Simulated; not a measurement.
# Ti2B4, PBE +U: a self-consistent calculation at fixed positions

Program: an electronic-structure code (development build), plane waves with its own PAW datasets. The cell matches entry 2002800 of the Crystallography Open Database, at 0.965 times its volume per atom.

## Input

Lengths are in Å, energies in eV and positions fractional. Keys for the starting density, mixing and convergence are left out.

```yaml
crystal:
  lattice:
    - [5.99065937, 0.0, 0.0]
    - [-1.49766484, 2.59402864, 0.0]
    - [0.0, 0.0, 3.19959714]
  atoms:
    - { symbol: Ti, position: [0.0, 0.0, 0.0], spin: 1, spin_axis: [0.44472, 0.53143, 0.72098] }
    - { symbol: Ti, position: [0.5, 0.0, 0.0], spin: 1, spin_axis: [-0.03376, -0.98751, 0.15387] }
    - { symbol: B, position: [0.16665, 0.6667, 0.5] }
    - { symbol: B, position: [0.66665, 0.6667, 0.5] }
    - { symbol: B, position: [0.3333, 0.3333, 0.5] }
    - { symbol: B, position: [0.8333, 0.3333, 0.5] }
kpoints:
  mp_grid: { grid: [4, 7, 6], shift: [0.0, 0.5, 0.5] }
magnetization:
  noncollinear: true
  spin_orbit: false
scf:
  occupations: { method: fermi_dirac }
hamiltonian:
  pseudopotentials: { kind: paw }
  xc: pbe
  hubbard:
    projectors: all-electron-ortho-atomic
    sites: [{ species: Ti, l: d, u_eff: 6.46 }]
basis:
  ecutwfc: 420
```

## Result

- Free energy: -5616.2663 eV per cell, -936.0444 eV per atom (its zero depends on the PAW datasets)
- Energy extrapolated to zero smearing: -5616.2525 eV per cell
- Valence electrons: 36
- k-points at the start of the run: 168
- Spin: spinor wavefunctions, with every site's spin moment under 0.01 μB

Electrons near each atom are the smooth valence density's integral over a sphere (radii in Å: Ti 1.40, B 1.15). The spheres may overlap, only waves up to 11 Å⁻¹ are summed, and the values aren't ionic charges.

| Atom | Electrons |
|---|---|
| Ti 1 | 11.44 |
| Ti 2 | 11.44 |
| B 3 | 3.58 |
| B 4 | 3.58 |
| B 5 | 3.58 |
| B 6 | 3.58 |

Eigenvalues of the Hubbard occupation matrices (spin and orbital together):

- Ti 1 3d: 0.23 0.23 0.26 0.27 0.27 0.27 0.30 0.30 0.31 0.31
- Ti 2 3d: 0.23 0.23 0.26 0.27 0.27 0.27 0.30 0.30 0.31 0.31

Long-wave Fourier components of the smooth valence density, as its integral over the cell times exp(-iG·r), in electrons:

| h k l | d, Å | Re | Im |
|---|---|---|---|
| 0 0 1 | 3.200 | 8.99 | 0.00 |
| 2 0 0 | 2.594 | 10.4 | 0.00 |
| 2 -1 0 | 2.594 | 10.4 | 0.00 |
| 0 1 0 | 2.594 | 10.4 | 0.00 |
| 2 0 1 | 2.015 | 10.8 | 0.00 |
| 2 0 -1 | 2.015 | 10.8 | 0.00 |
| 2 -1 1 | 2.015 | 10.8 | 0.00 |
| 2 -1 -1 | 2.015 | 10.8 | 0.00 |
| 0 1 1 | 2.015 | 10.8 | 0.00 |
| 0 1 -1 | 2.015 | 10.8 | 0.00 |
| 0 0 2 | 1.600 | 7.44 | 0.00 |
| 4 -1 0 | 1.498 | 6.06 | 0.00 |
| 2 1 0 | 1.498 | 6.06 | 0.00 |
| 2 -2 0 | 1.498 | 6.06 | 0.00 |

A later search on this cell and these settings reached a lower state, so the state above isn't the ground state.
